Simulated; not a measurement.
# Ce3Pd3Mg3, r2SCAN: a self-consistent calculation at fixed positions

Program: an electronic-structure code (development build), plane waves with its own PAW datasets. The cell is a slab in vacuum. It was generated, and needn't be a real material.

## Input

Lengths are in Å, energies in eV and positions fractional. Keys for the starting density, mixing and convergence are left out.

```yaml
crystal:
  lattice:
    - [4.08985, 0.0, 0.0]
    - [0.502133, 13.313897, 0.0]
    - [0.0, 0.0, 11.615059]
  atoms:
    - { symbol: Ce, position: [0.445333, 0.657949, 0.04606] }
    - { symbol: Ce, position: [0.495735, 0.852532, 0.27968] }
    - { symbol: Ce, position: [0.504122, 0.437616, 0.277655] }
    - { symbol: Pd, position: [0.539589, 0.153698, 0.086129] }
    - { symbol: Mg, position: [0.972245, 0.6324, 0.263025] }
    - { symbol: Mg, position: [0.066604, 0.03468, 0.182751] }
    - { symbol: Mg, position: [0.035818, 0.277132, 0.173529] }
    - { symbol: Pd, position: [0.009511, 0.4677, 0.099086] }
    - { symbol: Pd, position: [0.985582, 0.812103, 0.10029] }
kpoints:
  mp_grid: { grid: [5, 2, 1], shift: [0.5, 0.5, 0.0] }
magnetization:
  spin_polarized: false
scf:
  occupations: { method: fermi_dirac, width: 0.013 }
  lower_state_search: standard
hamiltonian:
  pseudopotentials: { kind: paw }
  xc: r2scan
basis:
  ecutwfc: 500
```

## Result

- Free energy: -46500.3002 eV per cell, -5166.7000 eV per atom (its zero depends on the PAW datasets)
- Energy extrapolated to zero smearing: -46500.2928 eV per cell
- Valence electrons: 120
- k-points at the start of the run: 5
- Spin: not polarised

Electrons near each atom are the smooth valence density's integral over a sphere (radii in Å: Ce 1.40, Pd 1.40, Mg 1.40). The spheres may overlap, only waves up to 11 Å⁻¹ are summed, and the values aren't ionic charges.

| Atom | Electrons |
|---|---|
| Ce 1 | 9.26 |
| Ce 2 | 9.27 |
| Ce 3 | 9.30 |
| Pd 4 | 17.11 |
| Mg 5 | 8.90 |
| Mg 6 | 8.81 |
| Mg 7 | 8.92 |
| Pd 8 | 17.24 |
| Pd 9 | 17.27 |

Long-wave Fourier components of the smooth valence density, as the integral over the cell of the density times exp(-iG·r), in electrons:

| h k l | d, Å | Re | Im |
|---|---|---|---|
| 0 1 0 | 13.314 | -9.04 | 7.87 |
| 0 0 1 | 11.615 | 57.8 | -81.6 |
| 0 1 1 | 8.752 | 2.47 | 5.08 |
| 0 1 -1 | 8.752 | -5.19 | -5.67 |
| 0 2 0 | 6.657 | -3.29 | -0.16 |
| 0 0 2 | 5.808 | -11.8 | -55.8 |
| 0 2 1 | 5.776 | -1.54 | -8.81 |
| 0 2 -1 | 5.776 | -11.6 | -7.31 |
| 0 1 2 | 5.323 | -6.42 | -3.42 |
| 0 1 -2 | 5.323 | 8.23 | 3.04 |
| 0 3 0 | 4.438 | -25.1 | -13.5 |
| 0 2 2 | 4.376 | -10.3 | -4.62 |
| 0 2 -2 | 4.376 | -2.68 | -14.8 |
| 0 3 1 | 4.146 | -26.7 | 1.49 |

This state isn't known to be the ground state. Spin polarisation was switched off, and a magnetic state may lie much lower.
